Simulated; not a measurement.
# Ir3LaAsGa, PBE: a self-consistent calculation at fixed positions

Program: an electronic-structure code (development build), plane waves with its own PAW datasets. The cell is a crystal's, with a point defect. It was generated, and needn't be a real material.

## Input

Lengths are in Å, energies in eV and positions fractional. Keys for the starting density, mixing and convergence are left out.

```yaml
crystal:
  lattice:
    - [5.67292, 0.110118, 0.175014]
    - [-2.741095, 4.783241, -0.192345]
    - [0.122335, -0.084619, 4.029084]
  atoms:
    - { symbol: Ir, position: [0.568734, 0.052961, 0.437277], spin: 1.0 }
    - { symbol: Ir, position: [0.522911, 0.529886, 0.547401], spin: 1.0 }
    - { symbol: Ir, position: [0.001804, 0.519749, 0.414278], spin: 1.0 }
    - { symbol: La, position: [0.130966, 0.078199, 0.014662] }
    - { symbol: As, position: [0.360079, 0.701056, 0.904914] }
    - { symbol: Ga, position: [0.711694, 0.325493, 0.006998] }
kpoints:
  mp_grid: { grid: [4, 4, 5], shift: [0.0, 0.0, 0.0] }
magnetization:
  spin_polarized: true
scf:
  occupations: { method: tetrahedron }
hamiltonian:
  pseudopotentials: { kind: paw }
  xc: pbe
basis:
  ecutwfc: 420
```

## Result

- Free energy: -50695.7691 eV per cell, -8449.2949 eV per atom (its zero depends on the PAW datasets)
- Valence electrons: 90
- k-points at the start of the run: 42
- Spin: collinear, with every site's spin moment under 0.01 μB

Electrons near each atom are the smooth valence density's integral over a sphere (radii in Å: Ir 1.40, La 1.40, As 1.40, Ga 1.40). The spheres may overlap, only waves up to 11 Å⁻¹ are summed, and the values aren't ionic charges.

| Atom | Electrons |
|---|---|
| Ir 1 | 16.23 |
| Ir 2 | 16.29 |
| Ir 3 | 16.14 |
| La 4 | 8.27 |
| As 5 | 14.86 |
| Ga 6 | 12.95 |

Long-wave Fourier components of the smooth valence density, as its integral over the cell times exp(-iG·r), in electrons:

| h k l | d, Å | Re | Im |
|---|---|---|---|
| 1 0 0 | 4.975 | -18.2 | 3.32 |
| 0 1 0 | 4.832 | -16.7 | -1.50 |
| 1 -1 0 | 4.800 | -21.9 | 1.37 |
| 0 0 1 | 4.020 | -8.12 | -1.98 |
| 1 -1 1 | 3.203 | -4.69 | 8.64 |
| 1 0 1 | 3.177 | 10.8 | -15.0 |
| 0 1 -1 | 3.160 | 13.9 | 1.52 |
| 1 0 -1 | 3.079 | -1.06 | 2.71 |
| 0 1 1 | 3.025 | -1.12 | -5.20 |
| 1 -1 -1 | 2.974 | 5.84 | -9.39 |
| 1 1 0 | 2.851 | 11.0 | -4.35 |
| 2 -1 0 | 2.831 | 7.40 | -14.3 |
| 1 -2 0 | 2.752 | 11.4 | -2.44 |
| 2 0 0 | 2.487 | 11.9 | -6.30 |

This state isn't known to be the ground state.
